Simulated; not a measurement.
# CsHgN3O6, r2SCAN: a self-consistent calculation at fixed positions

Program: an electronic-structure code (development build), plane waves with its own PAW datasets. The cell is a slab in vacuum. It was generated, and needn't be a real material.

## Input

Lengths are in Å, energies in eV and positions fractional. Keys for the starting density, mixing and convergence are left out.

```yaml
crystal:
  lattice:
    - [5.512961, 0.0, 0.0]
    - [0.252716, -5.207979, 0.0]
    - [0.0, 0.0, 15.914549]
  atoms:
    - { symbol: Cs, position: [0.003621, 0.007655, 0.044554] }
    - { symbol: Hg, position: [0.443997, 0.512662, 0.210967] }
    - { symbol: "N", position: [0.960007, 0.500441, 0.210299] }
    - { symbol: "N", position: [0.486793, 0.507146, 0.050602] }
    - { symbol: "N", position: [0.44325, 0.03629, 0.220389] }
    - { symbol: O, position: [0.951156, 0.511219, 0.12705] }
    - { symbol: O, position: [0.908631, 0.540425, 0.297671] }
    - { symbol: O, position: [0.498194, 0.247506, 0.037229] }
    - { symbol: O, position: [0.476433, 0.77485, 0.055052] }
    - { symbol: O, position: [0.209389, 0.028691, 0.21749] }
    - { symbol: O, position: [0.719376, 0.032347, 0.22012] }
kpoints:
  mp_grid: { grid: [3, 4, 1], shift: [0.0, 0.0, 0.0] }
magnetization:
  spin_polarized: false
scf:
  occupations: { method: gaussian, width: 0.0258 }
  lower_state_search: "off"
hamiltonian:
  pseudopotentials: { kind: paw }
  xc: r2scan
basis:
  ecutwfc: 500
```

## Result

- Free energy: -24054.9960 eV per cell, -2186.8178 eV per atom (its zero depends on the PAW datasets)
- Energy extrapolated to zero smearing: -24054.9928 eV per cell
- Valence electrons: 80
- k-points at the start of the run: 7
- Spin: not polarised

Electrons near each atom are the smooth valence density's integral over a sphere (radii in Å: Cs 1.40, Hg 1.40, N 1.02, O 0.95). The spheres may overlap, only waves up to 11 Å⁻¹ are summed, and the values aren't ionic charges.

| Atom | Electrons |
|---|---|
| Cs 1 | 6.71 |
| Hg 2 | 18.49 |
| N 3 | 5.18 |
| N 4 | 5.18 |
| N 5 | 5.17 |
| O 6 | 5.74 |
| O 7 | 5.49 |
| O 8 | 5.63 |
| O 9 | 5.61 |
| O 10 | 5.74 |
| O 11 | 5.41 |

Long-wave Fourier components of the smooth valence density, as the integral over the cell of the density times exp(-iG·r), in electrons:

| h k l | d, Å | Re | Im |
|---|---|---|---|
| 0 0 1 | 15.915 | 35.8 | -57.6 |
| 0 0 2 | 7.957 | -20.6 | -32.5 |
| 1 0 0 | 5.506 | -14.8 | -2.92 |
| 0 0 3 | 5.305 | -8.70 | 11.7 |
| 0 1 0 | 5.208 | -14.2 | -0.14 |
| 1 0 1 | 5.204 | -12.2 | 7.07 |
| 1 0 -1 | 5.204 | -7.49 | -12.1 |
| 0 1 1 | 4.950 | -1.50 | 13.3 |
| 0 1 -1 | 4.950 | -2.35 | -14.7 |
| 1 0 2 | 4.528 | -1.67 | 10.8 |
| 1 0 -2 | 4.528 | 5.49 | -7.34 |
| 0 1 2 | 4.358 | 10.7 | 5.22 |
| 0 1 -2 | 4.358 | 10.6 | -5.74 |
| 0 0 4 | 3.979 | 24.1 | 4.00 |

This state isn't known to be the ground state.
